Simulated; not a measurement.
# Pd2SnIn, a composed functional: a self-consistent calculation at fixed positions

Program: an electronic-structure code (development build), plane waves with its own PAW datasets. The cell is a known structure type with other elements put in, then strained and with its atoms displaced. It was generated, and needn't be a real material.

## Input

Lengths are in Å, energies in eV and positions fractional. Keys for the starting density, mixing and convergence are left out.

```yaml
crystal:
  lattice:
    - [-0.005063, 3.38452, 3.318559]
    - [3.445104, -0.011999, 3.325495]
    - [3.482657, 3.429009, -0.049553]
  atoms:
    - { symbol: Pd, position: [0.250926, 0.250476, 0.23429], spin: 1.0 }
    - { symbol: Pd, position: [0.7622, 0.740638, 0.753291], spin: 1.0 }
    - { symbol: Sn, position: [0.997228, 0.988113, 0.018978] }
    - { symbol: In, position: [0.502102, 0.522896, 0.496398] }
kpoints:
  mp_grid: { grid: [3, 3, 3], shift: [0, 0, 0] }
magnetization:
  spin_polarized: true
scf:
  occupations: { method: fermi_dirac }
hamiltonian:
  pseudopotentials: { kind: paw }
  xc: { preset: r2scan0, exx: 0.327 }
basis:
  ecutwfc: 500
```

## Result

The hybrid ran on the mesh above. Its free energy and density were then corrected to a 5×5×5 mesh, by adding the change that an r2SCAN run showed between the two meshes.

- Free energy: -25620.6632 eV per cell, -6405.1658 eV per atom (its zero depends on the PAW datasets)
- Valence electrons: 63
- k-points at the start of the run: 14
- Spin: collinear
- Total spin moment of the cell: about 0.1 μB

Electrons near each atom are the smooth valence density's integral over a sphere (radii in Å: Pd 1.40, Sn 1.40, In 1.40). The spheres may overlap, only waves up to 11 Å⁻¹ are summed, and the values aren't ionic charges. The spin moments are the program's own, from other spheres that don't overlap.

| Atom | Electrons | Spin moment, μB |
|---|---|---|
| Pd 1 | 17.28 | 0.04 |
| Pd 2 | 17.28 | 0.04 |
| Sn 3 | 12.13 | 0.02 |
| In 4 | 11.36 | 0.03 |

Long-wave Fourier components of the smooth valence density, as its integral over the cell times exp(-iG·r), in electrons:

| h k l | d, Å | Re | Im |
|---|---|---|---|
| 0 0 1 | 3.986 | 2.31 | -1.32 |
| 0 1 0 | 3.928 | -0.10 | 2.02 |
| 1 0 0 | 3.917 | 1.68 | 0.25 |
| 1 1 1 | 3.908 | -1.01 | 0.91 |
| 0 1 1 | 3.466 | -8.44 | -3.19 |
| 1 0 1 | 3.412 | -8.31 | -0.78 |
| 1 1 0 | 3.346 | -8.44 | -0.14 |
| 1 1 2 | 2.443 | 31.8 | -0.40 |
| 1 0 -1 | 2.422 | 31.6 | -0.87 |
| 1 -1 0 | 2.420 | 31.6 | -0.91 |
| 0 1 -1 | 2.409 | 31.3 | 0.04 |
| 1 2 1 | 2.393 | 31.1 | -0.32 |
| 2 1 1 | 2.370 | 30.8 | -1.22 |
| 0 1 2 | 2.096 | -0.98 | -0.55 |

This state isn't known to be the ground state.
